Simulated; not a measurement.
# Mn2Ag2Li2, a composed functional: a self-consistent calculation at fixed positions

Program: an electronic-structure code (development build), plane waves with its own PAW datasets. The cell is a known structure type with other elements put in, then strained and with its atoms displaced. It was generated, and needn't be a real material.

## Input

Lengths are in Å, energies in eV and positions fractional. Keys for the starting density, mixing and convergence are left out.

```yaml
crystal:
  lattice:
    - [4.221417, 6.0e-06, 4.7e-05]
    - [6.0e-06, 4.221438, 1.4e-05]
    - [6.7e-05, 2.1e-05, 6.084457]
  atoms:
    - { symbol: Mn, position: [0.009335, 0.003211, 0.998869] }
    - { symbol: Mn, position: [0.488905, 0.49086, 0.003632] }
    - { symbol: Ag, position: [0.002322, 0.500153, 0.768129] }
    - { symbol: Ag, position: [0.511166, 0.001846, 0.236579] }
    - { symbol: Li, position: [0.995357, 0.99244, 0.504787] }
    - { symbol: Li, position: [0.492955, 0.502008, 0.495913] }
kpoints:
  mp_grid: { grid: [4, 4, 3], shift: [0.5, 0.5, 0.0] }
magnetization:
  spin_polarized: false
scf:
  occupations: { method: fermi_dirac }
  lower_state_search: "off"
hamiltonian:
  pseudopotentials: { kind: paw }
  xc: { exchange: { rpbe: 0.46, slater: 0.54 }, correlation: lyp }
basis:
  ecutwfc: 420
```

## Result

- Free energy: -23092.3062 eV per cell, -3848.7177 eV per atom (its zero depends on the PAW datasets)
- Energy extrapolated to zero smearing: -23092.1067 eV per cell
- Valence electrons: 74
- k-points at the start of the run: 24
- Spin: not polarised

Electrons near each atom are the smooth valence density's integral over a sphere (radii in Å: Mn 1.40, Ag 1.40, Li 1.40). The spheres may overlap, only waves up to 11 Å⁻¹ are summed, and the values aren't ionic charges.

| Atom | Electrons |
|---|---|
| Mn 1 | 14.29 |
| Mn 2 | 14.30 |
| Ag 3 | 18.29 |
| Ag 4 | 18.29 |
| Li 5 | 2.73 |
| Li 6 | 2.73 |

Long-wave Fourier components of the smooth valence density, as its integral over the cell times exp(-iG·r), in electrons:

| h k l | d, Å | Re | Im |
|---|---|---|---|
| 0 0 1 | 6.085 | 25.4 | -0.25 |
| 0 1 0 | 4.221 | 0.02 | -0.99 |
| 1 0 0 | 4.221 | 0.05 | -0.77 |
| 1 0 1 | 3.468 | 1.58 | 26.5 |
| 0 1 1 | 3.468 | -0.58 | -28.0 |
| 0 1 -1 | 3.468 | -0.19 | 26.0 |
| 1 0 -1 | 3.468 | -0.74 | -29.3 |
| 0 0 2 | 3.042 | -0.50 | 0.40 |
| 1 1 0 | 2.985 | -0.84 | 1.92 |
| 1 -1 0 | 2.985 | -0.76 | 0.71 |
| 1 1 1 | 2.680 | 14.2 | 0.23 |
| 1 -1 1 | 2.680 | 14.0 | -0.37 |
| 1 -1 -1 | 2.680 | 13.0 | -0.12 |
| 1 1 -1 | 2.680 | 12.6 | 0.52 |

This state isn't known to be the ground state.
